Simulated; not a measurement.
# VTe, a composed functional: a self-consistent calculation at fixed positions

Program: an electronic-structure code (development build), plane waves with its own PAW datasets. The cell is a known structure type with other elements put in, then strained and with its atoms displaced. It was generated, and needn't be a real material.

## Input

Lengths are in Å, energies in eV and positions fractional. Keys for the starting density, mixing and convergence are left out.

```yaml
crystal:
  lattice:
    - [0.006592, 2.822522, 2.795756]
    - [2.812353, 0.004431, 2.797916]
    - [2.814823, 2.827153, 0.001961]
  atoms:
    - { symbol: V, position: [0.99375, 0.007764, 0.971104] }
    - { symbol: Te, position: [0.498532, 0.456021, 0.47781] }
kpoints:
  mp_grid: { grid: [3, 3, 3], shift: [0, 0, 0] }
magnetization:
  spin_polarized: false
scf:
  occupations: { method: fermi_dirac }
hamiltonian:
  pseudopotentials: { kind: paw }
  xc:
    exchange: hjs_pbesol
    correlation: pbesol
    exx: { coeff: 0.241, omega: 0.241 }
basis:
  ecutwfc: 420
```

## Result

The hybrid ran on the mesh above. Its free energy and density were then corrected to a 6×6×6 mesh, by adding the change that a PBEsol run showed between the two meshes.

- Free energy: -9816.6942 eV per cell, -4908.3471 eV per atom (its zero depends on the PAW datasets)
- Valence electrons: 29
- k-points at the start of the run: 14
- Spin: not polarised

Electrons near each atom are the smooth valence density's integral over a sphere (radii in Å: V 1.40, Te 1.40). The spheres may overlap, only waves up to 11 Å⁻¹ are summed, and the values aren't ionic charges.

| Atom | Electrons |
|---|---|
| V 1 | 11.93 |
| Te 2 | 14.31 |

Long-wave Fourier components of the smooth valence density, as the integral over the cell of the density times exp(-iG·r), in electrons:

| h k l | d, Å | Re | Im |
|---|---|---|---|
| 1 1 1 | 3.249 | -0.49 | -2.70 |
| 0 0 1 | 3.246 | -1.30 | 0.19 |
| 0 1 0 | 3.242 | -0.93 | -3.23 |
| 1 0 0 | 3.239 | -1.30 | 0.26 |
| 1 0 1 | 2.823 | 16.5 | 3.06 |
| 0 1 1 | 2.810 | 15.9 | 4.57 |
| 1 1 0 | 2.796 | 16.2 | 2.37 |
| 1 1 2 | 1.995 | 10.6 | 5.26 |
| 1 -1 0 | 1.988 | 11.2 | -1.07 |
| 0 1 -1 | 1.986 | 11.4 | -0.50 |
| 2 1 1 | 1.986 | 10.9 | 3.67 |
| 1 2 1 | 1.984 | 10.2 | 4.49 |
| 1 0 -1 | 1.981 | 11.4 | -1.56 |
| 2 1 2 | 1.702 | 0.48 | -0.78 |

A later search on this cell and these settings reached a state 106 meV per atom lower, so the state above isn't the ground state.
